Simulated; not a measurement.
# TlHgN3B6, a composed functional: a self-consistent calculation at fixed positions

Program: an electronic-structure code (development build), plane waves with its own PAW datasets. The cell is a known structure type with other elements put in, then strained and with its atoms displaced. It was generated, and needn't be a real material.

## Input

Lengths are in Å, energies in eV and positions fractional. Keys for the starting density, mixing and convergence are left out.

```yaml
crystal:
  lattice:
    - [5.225031, -0.014976, -0.015464]
    - [-0.014976, 5.207293, 0.010835]
    - [-0.015464, 0.010835, 5.234581]
  atoms:
    - { symbol: Tl, position: [0.008859, 0.002387, 0.008496] }
    - { symbol: Hg, position: [0.500499, 0.51018, 0.478635] }
    - { symbol: "N", position: [0.02242, 0.49344, 0.479521] }
    - { symbol: "N", position: [0.489971, 0.005767, 0.472764] }
    - { symbol: "N", position: [0.513693, 0.476209, 0.984733] }
    - { symbol: B, position: [0.009229, 0.244666, 0.500272] }
    - { symbol: B, position: [0.994748, 0.744097, 0.466337] }
    - { symbol: B, position: [0.521626, 0.999617, 0.243633] }
    - { symbol: B, position: [0.492939, 0.975599, 0.76692] }
    - { symbol: B, position: [0.235464, 0.482052, 0.980273] }
    - { symbol: B, position: [0.761889, 0.508704, 0.990188] }
kpoints:
  mp_grid: { grid: [4, 4, 4], shift: [0.5, 0.5, 0.5] }
magnetization:
  spin_polarized: false
scf:
  occupations: { method: fermi_dirac }
  lower_state_search: "off"
hamiltonian:
  pseudopotentials: { kind: paw }
  xc: { exchange: r2scan, correlation: pbe }
basis:
  ecutwfc: 500
```

## Result

- Free energy: -27360.8051 eV per cell, -2487.3459 eV per atom (its zero depends on the PAW datasets)
- Energy extrapolated to zero smearing: -27360.7285 eV per cell
- Valence electrons: 66
- k-points at the start of the run: 32
- Spin: not polarised

Electrons near each atom are the smooth valence density's integral over a sphere (radii in Å: Tl 1.40, Hg 1.40, N 1.02, B 1.15). The spheres may overlap, only waves up to 11 Å⁻¹ are summed, and the values aren't ionic charges.

| Atom | Electrons |
|---|---|
| Tl 1 | 11.22 |
| Hg 2 | 18.54 |
| N 3 | 5.50 |
| N 4 | 5.38 |
| N 5 | 5.33 |
| B 6 | 3.33 |
| B 7 | 3.28 |
| B 8 | 3.73 |
| B 9 | 2.55 |
| B 10 | 2.80 |
| B 11 | 3.31 |

Long-wave Fourier components of the smooth valence density, as its integral over the cell times exp(-iG·r), in electrons:

| h k l | d, Å | Re | Im |
|---|---|---|---|
| 0 0 1 | 5.234 | -10.3 | -3.81 |
| 1 0 0 | 5.225 | -10.5 | -0.81 |
| 0 1 0 | 5.207 | -10.7 | 0.19 |
| 1 0 -1 | 3.709 | 15.3 | -0.40 |
| 0 1 1 | 3.699 | 16.0 | -0.79 |
| 1 -1 0 | 3.699 | 15.8 | 0.35 |
| 1 0 1 | 3.687 | 15.8 | 1.72 |
| 0 1 -1 | 3.684 | 15.5 | -1.83 |
| 1 1 0 | 3.678 | 14.8 | -1.22 |
| 1 -1 -1 | 3.031 | 4.17 | -1.57 |
| 1 1 -1 | 3.011 | 3.37 | 0.82 |
| 1 -1 1 | 3.011 | 3.80 | -2.78 |
| 1 1 1 | 3.007 | 4.49 | -0.35 |
| 0 0 2 | 2.617 | 27.5 | 5.75 |

This state isn't known to be the ground state.
